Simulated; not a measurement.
# PrSi2Au2, a composed functional: a self-consistent calculation at fixed positions

Program: an electronic-structure code (development build), plane waves with its own PAW datasets. The cell matches entry 1510459 of the Crystallography Open Database, at 1.037 times its volume per atom.

## Input

Lengths are in Å, energies in eV and positions fractional. Keys for the starting density, mixing and convergence are left out.

```yaml
crystal:
  lattice:
    - [-2.17786174, 2.17786174, 5.15742765]
    - [2.17786174, -2.17786174, 5.15742765]
    - [2.17786174, 2.17786174, -5.15742765]
  atoms:
    - { symbol: Pr, position: [0.0, 0.0, 0.0] }
    - { symbol: Si, position: [0.39, 0.39, 0.0] }
    - { symbol: Si, position: [0.61, 0.61, 0.0] }
    - { symbol: Au, position: [0.75, 0.25, 0.5] }
    - { symbol: Au, position: [0.25, 0.75, 0.5] }
kpoints:
  mp_grid: { grid: [5, 5, 6], shift: [0.5, 0.5, 0.0] }
magnetization:
  spin_polarized: false
scf:
  occupations: { method: fermi_dirac }
  lower_state_search: standard
hamiltonian:
  pseudopotentials: { kind: paw }
  xc: { exchange: r2scan, correlation: pbesol }
basis:
  ecutwfc: 500
```

## Result

- Free energy: -34598.1029 eV per cell, -6919.6206 eV per atom (its zero depends on the PAW datasets)
- Energy extrapolated to zero smearing: -34597.9378 eV per cell
- Valence electrons: 59
- k-points at the start of the run: 76 (the crystal's symmetry wasn't imposed)
- Spin: not polarised

Electrons near each atom are the smooth valence density's integral over a sphere (radii in Å: Pr 1.40, Si 1.40, Au 1.40). The spheres may overlap, only waves up to 11 Å⁻¹ are summed, and the values aren't ionic charges.

| Atom | Electrons |
|---|---|
| Pr 1 | 10.35 |
| Si 2 | 3.55 |
| Si 3 | 3.55 |
| Au 4 | 18.00 |
| Au 5 | 18.00 |

Long-wave Fourier components of the smooth valence density, as its integral over the cell times exp(-iG·r), in electrons:

| h k l | d, Å | Re | Im |
|---|---|---|---|
| 1 1 -1 | 5.157 | -21.5 | 0.00 |
| 0 1 0 | 4.013 | 4.69 | 0.00 |
| 0 1 -1 | 4.013 | 4.69 | 0.00 |
| 1 0 0 | 4.013 | 4.69 | 0.00 |
| 1 0 -1 | 4.013 | 4.68 | 0.00 |
| 0 0 1 | 3.080 | -16.0 | 0.00 |
| 1 -1 0 | 3.080 | -16.0 | 0.00 |
| 1 2 -2 | 2.699 | 5.36 | 0.00 |
| 1 2 -1 | 2.699 | 5.36 | 0.00 |
| 2 1 -2 | 2.699 | 5.36 | 0.00 |
| 2 1 -1 | 2.699 | 5.36 | 0.00 |
| 0 2 -1 | 2.644 | 25.6 | 0.00 |
| 1 1 0 | 2.644 | 25.6 | 0.00 |
| 1 1 -2 | 2.644 | 25.6 | 0.00 |

This state isn't known to be the ground state.
